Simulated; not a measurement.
# Ba2Ti2O6, r2SCAN: a self-consistent calculation at fixed positions

Program: an electronic-structure code (development build), plane waves with its own PAW datasets. The cell matches entry 9014774 of the Crystallography Open Database, at 1.047 times its volume per atom.

## Input

Lengths are in Å, energies in eV and positions fractional. Keys for the starting density, mixing and convergence are left out.

```yaml
crystal:
  lattice:
    - [-4.05132626, -2.87806624, 2.88466614]
    - [0.0, 0.0, 5.76933229]
    - [-4.05132626, 2.87806624, 2.88466614]
  atoms:
    - { symbol: Ba, position: [0.0, 0.0, 0.0] }
    - { symbol: Ba, position: [0.5, 0.5, 0.5] }
    - { symbol: Ti, position: [0.25, 0.26, 0.25] }
    - { symbol: Ti, position: [0.75, 0.76, 0.75] }
    - { symbol: O, position: [0.0, 0.49, 0.0] }
    - { symbol: O, position: [0.5, 0.99, 0.5] }
    - { symbol: O, position: [0.497, 0.487, 0.003] }
    - { symbol: O, position: [0.997, 0.987, 0.503] }
    - { symbol: O, position: [0.003, 0.487, 0.497] }
    - { symbol: O, position: [0.503, 0.987, 0.997] }
kpoints:
  mp_grid: { grid: [4, 4, 4], shift: [0.0, 0.0, 0.0] }
magnetization:
  spin_polarized: false
scf:
  occupations: { method: fermi_dirac }
hamiltonian:
  pseudopotentials: { kind: paw }
  xc: r2scan
basis:
  ecutwfc: 500
```

## Result

- Free energy: -20367.4875 eV per cell, -2036.7488 eV per atom (its zero depends on the PAW datasets)
- Energy extrapolated to zero smearing: -20367.4875 eV per cell
- Valence electrons: 80
- k-points at the start of the run: 18
- Spin: not polarised

Electrons near each atom are the smooth valence density's integral over a sphere (radii in Å: Ba 1.40, Ti 1.40, O 0.95). The spheres may overlap, only waves up to 11 Å⁻¹ are summed, and the values aren't ionic charges.

| Atom | Electrons |
|---|---|
| Ba 1 | 7.40 |
| Ba 2 | 7.40 |
| Ti 3 | 11.48 |
| Ti 4 | 11.48 |
| O 5 | 5.71 |
| O 6 | 5.71 |
| O 7 | 5.72 |
| O 8 | 5.72 |
| O 9 | 5.72 |
| O 10 | 5.72 |

Long-wave Fourier components of the smooth valence density, as its integral over the cell times exp(-iG·r), in electrons:

| h k l | d, Å | Re | Im |
|---|---|---|---|
| 0 1 1 | 4.075 | -17.1 | 0.86 |
| 1 1 0 | 4.075 | -17.1 | 0.86 |
| 1 0 1 | 4.051 | -17.0 | 0.00 |
| 1 2 1 | 2.885 | 11.3 | -3.59 |
| 1 0 -1 | 2.878 | 11.2 | 0.00 |
| 1 1 2 | 2.873 | 11.2 | -1.80 |
| 2 1 1 | 2.873 | 11.2 | -1.80 |
| 0 1 -1 | 2.873 | 11.2 | -1.80 |
| 1 -1 0 | 2.873 | 11.2 | 1.80 |
| 0 2 0 | 2.350 | 14.4 | 4.86 |
| 2 2 2 | 2.350 | 14.4 | 4.86 |
| 0 0 2 | 2.346 | 14.5 | 0.00 |
| 2 0 0 | 2.346 | 14.5 | 0.00 |
| 0 2 2 | 2.037 | 30.2 | 1.64 |

This state isn't known to be the ground state.
